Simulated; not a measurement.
# Y2C2I2, PBE: a self-consistent calculation at fixed positions

Program: an electronic-structure code (development build), plane waves with its own PAW datasets. The cell is strained, with displaced atoms. It was generated, and needn't be a real material.

## Input

Lengths are in Å, energies in eV and positions fractional. Keys for the starting density, mixing and convergence are left out.

```yaml
crystal:
  lattice:
    - [0.020669, 3.835943, 0.015389]
    - [3.543911, -1.898794, 0.001861]
    - [0.508648, -0.038496, -10.490061]
  atoms:
    - { symbol: "Y", position: [0.110885, 0.242117, 0.872549] }
    - { symbol: "Y", position: [0.880049, 0.688164, 0.118975] }
    - { symbol: C, position: [0.418467, 0.830965, 0.94956] }
    - { symbol: C, position: [0.554808, 0.151503, 0.031653] }
    - { symbol: I, position: [0.145766, 0.332831, 0.329545] }
    - { symbol: I, position: [0.828065, 0.634075, 0.67339] }
kpoints:
  mp_grid: { grid: [5, 5, 2], shift: [0.0, 0.5, 0.0] }
magnetization:
  spin_polarized: false
scf:
  occupations: { method: fermi_dirac }
  lower_state_search: "off"
hamiltonian:
  pseudopotentials: { kind: paw }
  xc: pbe
basis:
  ecutwfc: 420
```

## Result

- Free energy: -23229.4471 eV per cell, -3871.5745 eV per atom (its zero depends on the PAW datasets)
- Energy extrapolated to zero smearing: -23229.4149 eV per cell
- Valence electrons: 64
- k-points at the start of the run: 26
- Spin: not polarised

Electrons near each atom are the smooth valence density's integral over a sphere (radii in Å: Y 1.40, C 1.06, I 1.40). The spheres may overlap, only waves up to 11 Å⁻¹ are summed, and the values aren't ionic charges.

| Atom | Electrons |
|---|---|
| Y 1 | 9.04 |
| Y 2 | 9.05 |
| C 3 | 4.02 |
| C 4 | 4.06 |
| I 5 | 15.14 |
| I 6 | 15.16 |

Long-wave Fourier components of the smooth valence density, as its integral over the cell times exp(-iG·r), in electrons:

| h k l | d, Å | Re | Im |
|---|---|---|---|
| 0 0 1 | 10.491 | 6.68 | 0.97 |
| 0 0 2 | 5.246 | -9.37 | 1.04 |
| 0 1 0 | 3.550 | -12.7 | -1.72 |
| 0 0 3 | 3.497 | 18.3 | -0.59 |
| 0 1 1 | 3.411 | -1.91 | 0.84 |
| 1 0 0 | 3.391 | 16.2 | 0.84 |
| 1 -1 0 | 3.359 | 9.76 | -1.51 |
| 0 1 -1 | 3.317 | 16.1 | 0.61 |
| 1 0 1 | 3.240 | -13.9 | -1.51 |
| 1 -1 -1 | 3.226 | -13.9 | -2.04 |
| 1 0 -1 | 3.212 | 6.19 | 0.83 |
| 1 -1 1 | 3.173 | 6.57 | -0.46 |
| 0 1 2 | 3.005 | 30.0 | 4.48 |
| 0 1 -2 | 2.880 | -12.5 | -2.73 |

This state isn't known to be the ground state.
